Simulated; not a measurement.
# Tl5I2O2, a composed functional: a self-consistent calculation at fixed positions

Program: an electronic-structure code (development build), plane waves with its own PAW datasets. The cell is a crystal's, with a point defect. It was generated, and needn't be a real material.

## Input

Lengths are in Å, energies in eV and positions fractional. Keys for the starting density, mixing and convergence are left out.

```yaml
crystal:
  lattice:
    - [3.620099, 6.200476, -0.004519]
    - [-3.563415, 6.16775, -0.000357]
    - [-0.003704, -0.002506, 6.36404]
  atoms:
    - { symbol: Tl, position: [0.168825, 0.18745, 0.250828] }
    - { symbol: Tl, position: [0.819921, 0.334138, 0.735685] }
    - { symbol: Tl, position: [0.680793, 0.147568, 0.243012] }
    - { symbol: Tl, position: [0.850378, 0.820842, 0.725311] }
    - { symbol: Tl, position: [0.189883, 0.667732, 0.264316] }
    - { symbol: I, position: [0.686284, 0.672133, 0.207077] }
    - { symbol: I, position: [0.320797, 0.323365, 0.753643] }
    - { symbol: O, position: [0.99218, 0.989298, 0.005688] }
    - { symbol: O, position: [0.983998, 0.012111, 0.502988] }
kpoints:
  mp_grid: { grid: [3, 3, 3], shift: [0.0, 0.5, 0.0] }
magnetization:
  spin_polarized: false
scf:
  occupations: { method: fermi_dirac }
  lower_state_search: "off"
hamiltonian:
  pseudopotentials: { kind: paw }
  xc: { exchange: { b88: 0.56, slater: 0.44 }, correlation: lda }
total_charge: 1
basis:
  ecutwfc: 420
```

## Result

- Free energy: -73074.0034 eV per cell, -8119.3337 eV per atom (its zero depends on the PAW datasets)
- Energy extrapolated to zero smearing: -73073.8716 eV per cell
- Valence electrons: 110
- k-points at the start of the run: 14
- Spin: not polarised

Electrons near each atom are the smooth valence density's integral over a sphere (radii in Å: Tl 1.40, I 1.40, O 0.95). The spheres may overlap, only waves up to 11 Å⁻¹ are summed, and the values aren't ionic charges.

| Atom | Electrons |
|---|---|
| Tl 1 | 11.10 |
| Tl 2 | 11.11 |
| Tl 3 | 11.14 |
| Tl 4 | 11.10 |
| Tl 5 | 11.11 |
| I 6 | 15.02 |
| I 7 | 15.01 |
| O 8 | 5.39 |
| O 9 | 5.42 |

Long-wave Fourier components of the smooth valence density, as its integral over the cell times exp(-iG·r), in electrons:

| h k l | d, Å | Re | Im |
|---|---|---|---|
| 0 0 1 | 6.364 | 1.09 | -10.6 |
| 1 0 0 | 6.236 | 15.0 | 9.93 |
| 0 1 0 | 6.187 | 2.34 | -9.08 |
| 1 1 0 | 6.184 | -0.87 | 11.1 |
| 1 0 -1 | 4.457 | -2.31 | -2.66 |
| 1 0 1 | 4.451 | -4.07 | 6.54 |
| 0 1 1 | 4.438 | 13.1 | -3.28 |
| 1 1 -1 | 4.437 | 9.72 | 0.93 |
| 0 1 -1 | 4.435 | -15.8 | 7.26 |
| 1 1 1 | 4.433 | -14.7 | -6.59 |
| 1 -1 0 | 3.592 | 25.1 | 1.37 |
| 2 1 0 | 3.590 | 23.9 | 2.40 |
| 1 2 0 | 3.562 | 8.64 | 4.43 |
| 0 0 2 | 3.182 | -46.6 | -8.24 |

This state isn't known to be the ground state.
